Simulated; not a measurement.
# ZrSe4Ag2Cs2, a composed functional: a self-consistent calculation at fixed positions

Program: an electronic-structure code (development build), plane waves with its own PAW datasets. The cell is a known structure type with other elements put in, at an estimated volume. It was generated, and needn't be a real material.

## Input

Lengths are in Å, energies in eV and positions fractional. Keys for the starting density, mixing and convergence are left out.

```yaml
crystal:
  lattice:
    - [6.241291, 0.0, 0.0]
    - [3.120646, -7.271277, 0.0]
    - [0.0, 0.0, -6.250881]
  atoms:
    - { symbol: Zr, position: [0.0, 0.0, 0.0] }
    - { symbol: Se, position: [0.13618, 0.21242, 0.24098] }
    - { symbol: Se, position: [0.86382, 0.78758, 0.24098] }
    - { symbol: Se, position: [0.3486, 0.78758, 0.75902] }
    - { symbol: Se, position: [0.6514, 0.21242, 0.75902] }
    - { symbol: Ag, position: [0.0, 0.0, 0.5] }
    - { symbol: Ag, position: [0.5, 0.0, 0.0] }
    - { symbol: Cs, position: [0.5, 0.5, 0.2603] }
    - { symbol: Cs, position: [0.0, 0.5, 0.7397] }
kpoints:
  mp_grid: { grid: [2, 2, 2], shift: [0, 0, 0] }
magnetization:
  spin_polarized: false
scf:
  occupations: { method: fermi_dirac, width: 0.0352 }
hamiltonian:
  pseudopotentials: { kind: paw }
  xc: { exchange: pbesol, correlation: pbesol, exx: { coeff: 0.299 } }
basis:
  ecutwfc: 420
```

## Result

The hybrid ran on the mesh above. Its free energy and density were then corrected to a 3×3×3 mesh, by adding the change that a PBEsol run showed between the two meshes.

- Free energy: -52259.6543 eV per cell, -5806.6283 eV per atom (its zero depends on the PAW datasets)
- Valence electrons: 132
- k-points at the start of the run: 6
- Spin: not polarised

Electrons near each atom are the smooth valence density's integral over a sphere (radii in Å: Zr 1.40, Se 1.40, Ag 1.40, Cs 1.40). The spheres may overlap, only waves up to 11 Å⁻¹ are summed, and the values aren't ionic charges.

| Atom | Electrons |
|---|---|
| Zr 1 | 9.90 |
| Se 2 | 15.06 |
| Se 3 | 15.06 |
| Se 4 | 15.06 |
| Se 5 | 15.06 |
| Ag 6 | 18.07 |
| Ag 7 | 18.08 |
| Cs 8 | 6.69 |
| Cs 9 | 6.69 |

Long-wave Fourier components of the smooth valence density, as its integral over the cell times exp(-iG·r), in electrons:

| h k l | d, Å | Re | Im |
|---|---|---|---|
| 0 1 0 | 7.271 | 45.1 | 0.00 |
| 0 0 1 | 6.251 | 12.2 | 0.00 |
| 1 0 0 | 5.735 | 11.6 | 0.00 |
| 1 1 0 | 5.735 | 11.6 | 0.00 |
| 0 1 1 | 4.740 | 9.87 | 0.00 |
| 0 1 -1 | 4.740 | 9.87 | 0.00 |
| 1 0 1 | 4.226 | -22.4 | -22.4 |
| 1 0 -1 | 4.226 | -22.4 | 22.4 |
| 1 1 1 | 4.226 | -22.4 | 22.4 |
| 1 1 -1 | 4.226 | -22.4 | -22.4 |
| 1 2 0 | 3.828 | 6.18 | 0.00 |
| 1 -1 0 | 3.828 | 6.18 | 0.00 |
| 0 2 0 | 3.636 | 0.33 | 0.00 |
| 1 2 1 | 3.265 | -20.5 | 48.7 |

This state isn't known to be the ground state.
